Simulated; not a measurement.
# LiZnP, PBE: a self-consistent calculation at fixed positions

Program: an electronic-structure code (development build), plane waves with its own PAW datasets. The cell matches entry 1538772 of the Crystallography Open Database, at 1.026 times its volume per atom.

## Input

Lengths are in Å, energies in eV and positions fractional. Keys for the starting density, mixing and convergence are left out.

```yaml
crystal:
  lattice:
    - [0.0, 2.914785, 2.914785]
    - [2.914785, 0.0, 2.914785]
    - [2.914785, 2.914785, 0.0]
  atoms:
    - { symbol: Li, position: [0.75, 0.75, 0.75] }
    - { symbol: Zn, position: [0.25, 0.25, 0.25] }
    - { symbol: P, position: [0.0, 0.0, 0.0] }
kpoints:
  mp_grid: { grid: [5, 5, 5], shift: [0.0, 0.0, 0.0] }
magnetization:
  spin_polarized: false
scf:
  occupations: { method: fermi_dirac }
  lower_state_search: "off"
hamiltonian:
  pseudopotentials: { kind: paw }
  xc: pbe
basis:
  ecutwfc: 420
```

## Result

- Free energy: -4281.0688 eV per cell, -1427.0229 eV per atom (its zero depends on the PAW datasets)
- Energy extrapolated to zero smearing: -4281.0687 eV per cell
- Valence electrons: 20
- k-points at the start of the run: 10
- Spin: not polarised

Electrons near each atom are the smooth valence density's integral over a sphere (radii in Å: Li 1.40, Zn 1.40, P 1.39). The spheres may overlap, only waves up to 11 Å⁻¹ are summed, and the values aren't ionic charges.

| Atom | Electrons |
|---|---|
| Li 1 | 2.94 |
| Zn 2 | 11.29 |
| P 3 | 4.67 |

Long-wave Fourier components of the smooth valence density, as its integral over the cell times exp(-iG·r), in electrons:

| h k l | d, Å | Re | Im |
|---|---|---|---|
| 0 0 1 | 3.366 | 2.29 | -6.95 |
| 0 1 0 | 3.366 | 2.29 | -6.95 |
| 1 0 0 | 3.366 | 2.29 | -6.95 |
| 1 1 1 | 3.366 | 2.29 | 6.95 |
| 0 1 1 | 2.915 | -8.40 | 0.00 |
| 1 0 1 | 2.915 | -8.40 | 0.00 |
| 1 1 0 | 2.915 | -8.40 | 0.00 |
| 0 1 -1 | 2.061 | 8.40 | 0.00 |
| 1 0 -1 | 2.061 | 8.40 | 0.00 |
| 1 1 2 | 2.061 | 8.40 | 0.00 |
| 1 2 1 | 2.061 | 8.40 | 0.00 |
| 1 -1 0 | 2.061 | 8.40 | 0.00 |
| 2 1 1 | 2.061 | 8.40 | 0.00 |
| 0 1 2 | 1.758 | -0.05 | 4.30 |

This state isn't known to be the ground state.
